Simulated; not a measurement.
# Ir2GeSe4, PBE: a self-consistent calculation at fixed positions

Program: an electronic-structure code (development build), plane waves with its own PAW datasets. The cell is a known structure type with other elements put in, at an estimated volume. It was generated, and needn't be a real material.

## Input

Lengths are in Å, energies in eV and positions fractional. Keys for the starting density, mixing and convergence are left out.

```yaml
crystal:
  lattice:
    - [0.0, 5.502121, 0.0]
    - [5.502121, 0.0, 0.0]
    - [2.751061, 2.751061, -5.454015]
  atoms:
    - { symbol: Ir, position: [0.25, 0.75, 0.5] }
    - { symbol: Ge, position: [0.75, 0.25, 0.5] }
    - { symbol: Se, position: [0.8816, 0.3103, 0.7628] }
    - { symbol: Se, position: [0.6897, 0.6444, 0.2372] }
    - { symbol: Se, position: [0.3556, 0.9269, 0.7628] }
    - { symbol: Se, position: [0.0731, 0.1184, 0.2372] }
    - { symbol: Ir, position: [0.5, 0.5, 0.0] }
kpoints:
  mp_grid: { grid: [4, 4, 4], shift: [0.0, 0.0, 0.5] }
magnetization:
  spin_polarized: false
scf:
  occupations: { method: fermi_dirac }
  lower_state_search: "off"
hamiltonian:
  pseudopotentials: { kind: paw }
  xc: pbe
basis:
  ecutwfc: 420
```

## Result

- Free energy: -50039.8690 eV per cell, -7148.5527 eV per atom (its zero depends on the PAW datasets)
- Energy extrapolated to zero smearing: -50039.7867 eV per cell
- Valence electrons: 112
- k-points at the start of the run: 12
- Spin: not polarised

Electrons near each atom are the smooth valence density's integral over a sphere (radii in Å: Ir 1.40, Ge 1.40, Se 1.40). The spheres may overlap, only waves up to 11 Å⁻¹ are summed, and the values aren't ionic charges.

| Atom | Electrons |
|---|---|
| Ir 1 | 15.72 |
| Ge 2 | 13.44 |
| Se 3 | 15.06 |
| Se 4 | 15.06 |
| Se 5 | 15.06 |
| Se 6 | 15.06 |
| Ir 7 | 15.70 |

Long-wave Fourier components of the smooth valence density, as its integral over the cell times exp(-iG·r), in electrons:

| h k l | d, Å | Re | Im |
|---|---|---|---|
| 0 0 1 | 5.454 | -7.66 | 0.00 |
| 0 1 0 | 4.913 | -4.95 | -3.15 |
| 0 1 1 | 4.913 | -4.95 | 3.15 |
| 1 0 0 | 4.913 | -4.95 | 3.15 |
| 1 0 1 | 4.913 | -4.95 | -3.15 |
| 1 1 1 | 3.891 | -9.36 | 0.00 |
| 1 -1 0 | 3.891 | -9.36 | 0.00 |
| 1 1 0 | 3.167 | 30.9 | -41.5 |
| 1 1 2 | 3.167 | 30.9 | 41.5 |
| 1 -1 1 | 3.167 | 30.9 | -41.5 |
| 1 -1 -1 | 3.167 | 30.9 | 41.5 |
| 0 1 -1 | 3.034 | -15.9 | -5.09 |
| 0 1 2 | 3.034 | -15.9 | 5.09 |
| 1 0 2 | 3.034 | -15.9 | -5.09 |

This state isn't known to be the ground state.
